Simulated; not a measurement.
# PdHgCl5Cs2, r2SCAN: a self-consistent calculation at fixed positions

Program: an electronic-structure code (development build), plane waves with its own PAW datasets. The cell is a crystal's, with a point defect. It was generated, and needn't be a real material.

## Input

Lengths are in Å, energies in eV and positions fractional. Keys for the starting density, mixing and convergence are left out.

```yaml
crystal:
  lattice:
    - [0.130385, 7.639816, -0.107249]
    - [7.513461, 0.130385, -0.105023]
    - [3.898754, 3.96356, -5.437857]
  atoms:
    - { symbol: Pd, position: [0.995565, 0.989039, 0.997946] }
    - { symbol: Hg, position: [0.483992, 0.483941, 0.021056] }
    - { symbol: Cl, position: [0.298213, 0.295676, 0.400906] }
    - { symbol: Cl, position: [0.72147, 0.712355, 0.566174] }
    - { symbol: Cs, position: [0.749661, 0.277734, 0.471621] }
    - { symbol: Cs, position: [0.258241, 0.764854, 0.496219] }
    - { symbol: Cl, position: [0.214453, 0.208256, 0.007746] }
    - { symbol: Cl, position: [0.795231, 0.778299, 0.990708] }
    - { symbol: Cl, position: [0.795255, 0.221838, 0.993613] }
kpoints:
  mp_grid: { grid: [3, 3, 4], shift: [0.0, 0.5, 0.0] }
magnetization:
  spin_polarized: false
scf:
  occupations: { method: fermi_dirac }
  lower_state_search: "off"
hamiltonian:
  pseudopotentials: { kind: paw }
  xc: r2scan
basis:
  ecutwfc: 500
```

## Result

- Free energy: -37613.4409 eV per cell, -4179.2712 eV per atom (its zero depends on the PAW datasets)
- Energy extrapolated to zero smearing: -37613.3765 eV per cell
- Valence electrons: 91
- k-points at the start of the run: 19
- Spin: not polarised

Electrons near each atom are the smooth valence density's integral over a sphere (radii in Å: Pd 1.40, Hg 1.40, Cl 1.28, Cs 1.40). The spheres may overlap, only waves up to 11 Å⁻¹ are summed, and the values aren't ionic charges.

| Atom | Electrons |
|---|---|
| Pd 1 | 17.29 |
| Hg 2 | 18.86 |
| Cl 3 | 6.56 |
| Cl 4 | 6.20 |
| Cs 5 | 6.67 |
| Cs 6 | 6.67 |
| Cl 7 | 6.22 |
| Cl 8 | 6.28 |
| Cl 9 | 6.28 |

Long-wave Fourier components of the smooth valence density, as its integral over the cell times exp(-iG·r), in electrons:

| h k l | d, Å | Re | Im |
|---|---|---|---|
| 1 0 1 | 6.290 | 0.50 | 7.07 |
| 0 1 1 | 6.219 | -1.72 | -4.36 |
| 1 0 0 | 6.125 | 0.17 | 4.72 |
| 0 1 0 | 6.059 | -1.32 | -6.37 |
| 1 1 1 | 5.446 | 26.7 | 3.20 |
| 0 0 1 | 5.329 | 27.5 | -3.93 |
| 1 -1 0 | 5.265 | 37.9 | -0.65 |
| 1 1 2 | 3.887 | 25.1 | -0.15 |
| 2 0 1 | 3.817 | 33.6 | 5.06 |
| 0 2 1 | 3.754 | 32.6 | -0.47 |
| 1 -1 -1 | 3.745 | 33.5 | 3.81 |
| 1 -1 1 | 3.745 | 33.3 | 0.18 |
| 1 1 0 | 3.735 | 24.4 | 2.93 |
| 2 1 2 | 3.320 | -8.02 | 5.10 |

This state isn't known to be the ground state.
